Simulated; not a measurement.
# Zn4Se4Zr2Pt6, r2SCAN: a self-consistent calculation at fixed positions

Program: an electronic-structure code (development build), plane waves with its own PAW datasets. The cell is a stack of two films. It was generated, and needn't be a real material.

## Input

Lengths are in Å, energies in eV and positions fractional. Keys for the starting density, mixing and convergence are left out.

```yaml
crystal:
  lattice:
    - [5.81667, 0.010696, -0.070142]
    - [-0.007003, -4.105076, 0.012049]
    - [-0.150697, -0.039537, 12.989253]
  atoms:
    - { symbol: Zn, position: [0.397979, 0.840025, 0.090769] }
    - { symbol: Zn, position: [0.368171, 0.324216, 0.374201] }
    - { symbol: Zn, position: [0.847405, 0.331903, 0.19235] }
    - { symbol: Zn, position: [0.89315, 0.840827, 0.474291] }
    - { symbol: Se, position: [0.769736, 0.836853, 0.102341] }
    - { symbol: Se, position: [0.79595, 0.319035, 0.390121] }
    - { symbol: Se, position: [0.286809, 0.310631, 0.198715] }
    - { symbol: Se, position: [0.264134, 0.866638, 0.465581] }
    - { symbol: Zr, position: [0.497872, 0.225222, 0.706693] }
    - { symbol: Zr, position: [0.047752, 0.189507, 0.916476] }
    - { symbol: Pt, position: [0.003459, 0.214766, 0.725305] }
    - { symbol: Pt, position: [0.529131, 0.234812, 0.941967] }
    - { symbol: Pt, position: [0.761845, 0.735901, 0.612288] }
    - { symbol: Pt, position: [0.235799, 0.738172, 0.81699] }
    - { symbol: Pt, position: [0.293371, 0.751241, 0.629184] }
    - { symbol: Pt, position: [0.771282, 0.674193, 0.815715] }
kpoints:
  mp_grid: { grid: [3, 5, 2], shift: [0.0, 0.5, 0.0] }
magnetization:
  spin_polarized: false
scf:
  occupations: { method: fermi_dirac, width: 0.0128 }
  lower_state_search: "off"
hamiltonian:
  pseudopotentials: { kind: paw }
  xc: r2scan
basis:
  ecutwfc: 500
```

## Result

- Free energy: -118830.3068 eV per cell, -7426.8942 eV per atom (its zero depends on the PAW datasets)
- Energy extrapolated to zero smearing: -118830.3048 eV per cell
- Valence electrons: 244
- k-points at the start of the run: 16
- Spin: not polarised

Electrons near each atom are the smooth valence density's integral over a sphere (radii in Å: Zn 1.40, Se 1.40, Zr 1.40, Pt 1.40). The spheres may overlap, only waves up to 11 Å⁻¹ are summed, and the values aren't ionic charges.

| Atom | Electrons |
|---|---|
| Zn 1 | 11.46 |
| Zn 2 | 11.46 |
| Zn 3 | 11.29 |
| Zn 4 | 12.59 |
| Se 5 | 15.31 |
| Se 6 | 15.22 |
| Se 7 | 15.19 |
| Se 8 | 15.72 |
| Zr 9 | 10.13 |
| Zr 10 | 10.07 |
| Pt 11 | 17.23 |
| Pt 12 | 16.89 |
| Pt 13 | 17.42 |
| Pt 14 | 17.29 |
| Pt 15 | 17.55 |
| Pt 16 | 17.13 |

Long-wave Fourier components of the smooth valence density, as its integral over the cell times exp(-iG·r), in electrons:

| h k l | d, Å | Re | Im |
|---|---|---|---|
| 0 0 1 | 12.986 | -6.39 | 31.3 |
| 0 0 2 | 6.493 | -11.7 | -3.79 |
| 1 0 0 | 5.815 | 0.11 | 0.98 |
| 1 0 -1 | 5.355 | -15.3 | -3.01 |
| 1 0 1 | 5.261 | -9.84 | 13.7 |
| 1 0 -2 | 4.384 | -16.3 | 0.47 |
| 0 0 3 | 4.329 | -21.5 | -26.0 |
| 1 0 2 | 4.282 | -8.15 | 10.9 |
| 0 1 0 | 4.105 | 6.51 | 7.21 |
| 0 1 1 | 3.921 | -29.9 | -12.3 |
| 0 1 -1 | 3.908 | 31.8 | -21.5 |
| 1 0 -3 | 3.512 | -27.0 | 10.6 |
| 0 1 2 | 3.479 | 55.7 | 13.8 |
| 0 1 -2 | 3.461 | -6.66 | 35.9 |

This state isn't known to be the ground state.
